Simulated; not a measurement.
# NaFeO3, r2SCAN: a self-consistent calculation at fixed positions

Program: an electronic-structure code (development build), plane waves with its own PAW datasets. The cell is a known structure type with other elements put in, at an estimated volume. It was generated, and needn't be a real material.

## Input

Lengths are in Å, energies in eV and positions fractional. Keys for the starting density, mixing and convergence are left out.

```yaml
crystal:
  lattice:
    - [3.66918224, 0.0, 0.0]
    - [0.0, 3.66918224, 0.0]
    - [0.0, 0.0, 3.79453846]
  atoms:
    - { symbol: Na, position: [0.0, 0.0, 0.0] }
    - { symbol: Fe, position: [0.5, 0.5, 0.5284] }
    - { symbol: O, position: [0.5, 0.5, 0.084] }
    - { symbol: O, position: [0.5, 0.0, 0.582] }
    - { symbol: O, position: [0.0, 0.5, 0.582] }
kpoints:
  mp_grid: { grid: [5, 5, 5], shift: [0.0, 0.0, 0.5] }
magnetization:
  spin_polarized: false
scf:
  occupations: { method: fermi_dirac }
  lower_state_search: "off"
hamiltonian:
  pseudopotentials: { kind: paw }
  xc: r2scan
basis:
  ecutwfc: 500
```

## Result

- Free energy: -7677.7809 eV per cell, -1535.5562 eV per atom (its zero depends on the PAW datasets)
- Energy extrapolated to zero smearing: -7677.6627 eV per cell
- Valence electrons: 43
- k-points at the start of the run: 18
- Spin: not polarised

Electrons near each atom are the smooth valence density's integral over a sphere (radii in Å: Na 1.40, Fe 1.40, O 0.95). The spheres may overlap, only waves up to 11 Å⁻¹ are summed, and the values aren't ionic charges.

| Atom | Electrons |
|---|---|
| Na 1 | 8.36 |
| Fe 2 | 17.57 |
| O 3 | 5.67 |
| O 4 | 5.67 |
| O 5 | 5.67 |

Long-wave Fourier components of the smooth valence density, as its integral over the cell times exp(-iG·r), in electrons:

| h k l | d, Å | Re | Im |
|---|---|---|---|
| 0 0 1 | 3.795 | -9.45 | 4.65 |
| 0 1 0 | 3.669 | -10.0 | 0.00 |
| 1 0 0 | 3.669 | -10.0 | 0.00 |
| 0 1 1 | 2.638 | 13.0 | 0.28 |
| 0 1 -1 | 2.638 | 13.0 | -0.28 |
| 1 0 1 | 2.638 | 13.0 | 0.28 |
| 1 0 -1 | 2.638 | 13.0 | -0.28 |
| 1 1 0 | 2.595 | 12.4 | 0.00 |
| 1 -1 0 | 2.595 | 12.4 | 0.00 |
| 1 1 1 | 2.142 | 5.39 | -3.36 |
| 1 1 -1 | 2.142 | 5.39 | 3.36 |
| 1 -1 1 | 2.142 | 5.39 | -3.36 |
| 1 -1 -1 | 2.142 | 5.39 | 3.36 |
| 0 0 2 | 1.897 | 16.7 | -9.93 |

This state isn't known to be the ground state.
